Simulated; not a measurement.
# Sn4Ni4Th4, a composed functional: a self-consistent calculation at fixed positions

Program: an electronic-structure code (development build), plane waves with its own PAW datasets. The cell is strained, with displaced atoms. It was generated, and needn't be a real material.

## Input

Lengths are in Å, energies in eV and positions fractional. Keys for the starting density, mixing and convergence are left out.

```yaml
crystal:
  lattice:
    - [-3.136562, 6.764568, 3.26155]
    - [3.368633, -3.350337, 6.691278]
    - [3.351763, 3.458601, 0.062567]
  atoms:
    - { symbol: Sn, position: [0.008404, 0.979117, 0.959165] }
    - { symbol: Sn, position: [0.999139, 0.513118, 0.518057] }
    - { symbol: Sn, position: [0.504399, 0.744885, 0.771533] }
    - { symbol: Sn, position: [0.516823, 0.250732, 0.209303] }
    - { symbol: Ni, position: [0.140855, 0.198373, 0.452716] }
    - { symbol: Ni, position: [0.134267, 0.691781, 0.921196] }
    - { symbol: Ni, position: [0.615426, 0.943934, 0.223092] }
    - { symbol: Ni, position: [0.629335, 0.432157, 0.729847] }
    - { symbol: Th, position: [0.271059, 0.404755, 0.898909] }
    - { symbol: Th, position: [0.232745, 0.893312, 0.35876] }
    - { symbol: Th, position: [0.748035, 0.13875, 0.608122] }
    - { symbol: Th, position: [0.726731, 0.612867, 0.151642] }
kpoints:
  mp_grid: { grid: [3, 3, 4], shift: [0.0, 0.5, 0.0] }
magnetization:
  spin_polarized: false
scf:
  occupations: { method: fermi_dirac }
  lower_state_search: "off"
hamiltonian:
  pseudopotentials: { kind: paw }
  xc: { exchange: { b88: 0.37, slater: 0.63 }, correlation: pbe }
basis:
  ecutwfc: 420
```

## Result

- Free energy: -98583.6823 eV per cell, -8215.3069 eV per atom (its zero depends on the PAW datasets)
- Energy extrapolated to zero smearing: -98583.6317 eV per cell
- Valence electrons: 176
- k-points at the start of the run: 19
- Spin: not polarised

Electrons near each atom are the smooth valence density's integral over a sphere (radii in Å: Sn 1.40, Ni 1.38, Th 1.40). The spheres may overlap, only waves up to 11 Å⁻¹ are summed, and the values aren't ionic charges.

| Atom | Electrons |
|---|---|
| Sn 1 | 12.33 |
| Sn 2 | 12.30 |
| Sn 3 | 12.36 |
| Sn 4 | 12.44 |
| Ni 5 | 17.58 |
| Ni 6 | 17.67 |
| Ni 7 | 17.57 |
| Ni 8 | 17.89 |
| Th 9 | 8.55 |
| Th 10 | 8.55 |
| Th 11 | 8.52 |
| Th 12 | 8.52 |

Long-wave Fourier components of the smooth valence density, as its integral over the cell times exp(-iG·r), in electrons:

| h k l | d, Å | Re | Im |
|---|---|---|---|
| 0 1 0 | 8.069 | -2.30 | 0.74 |
| 1 0 0 | 7.543 | -4.08 | -1.16 |
| 1 -1 0 | 6.092 | -2.10 | -5.40 |
| 1 1 0 | 5.069 | 3.77 | 2.06 |
| 1 0 1 | 4.641 | -5.36 | 4.94 |
| 0 0 1 | 4.531 | 3.15 | 4.61 |
| 1 -1 1 | 4.105 | 3.24 | -4.06 |
| 0 1 1 | 4.064 | -7.20 | -3.24 |
| 0 2 0 | 4.035 | 1.22 | 1.96 |
| 1 1 1 | 3.946 | 26.7 | 62.7 |
| 1 -2 0 | 3.862 | 15.1 | 52.6 |
| 0 1 -1 | 3.846 | 10.5 | 58.7 |
| 2 0 0 | 3.772 | 13.0 | -64.4 |
| 2 -1 0 | 3.684 | 2.27 | -6.52 |

This state isn't known to be the ground state.
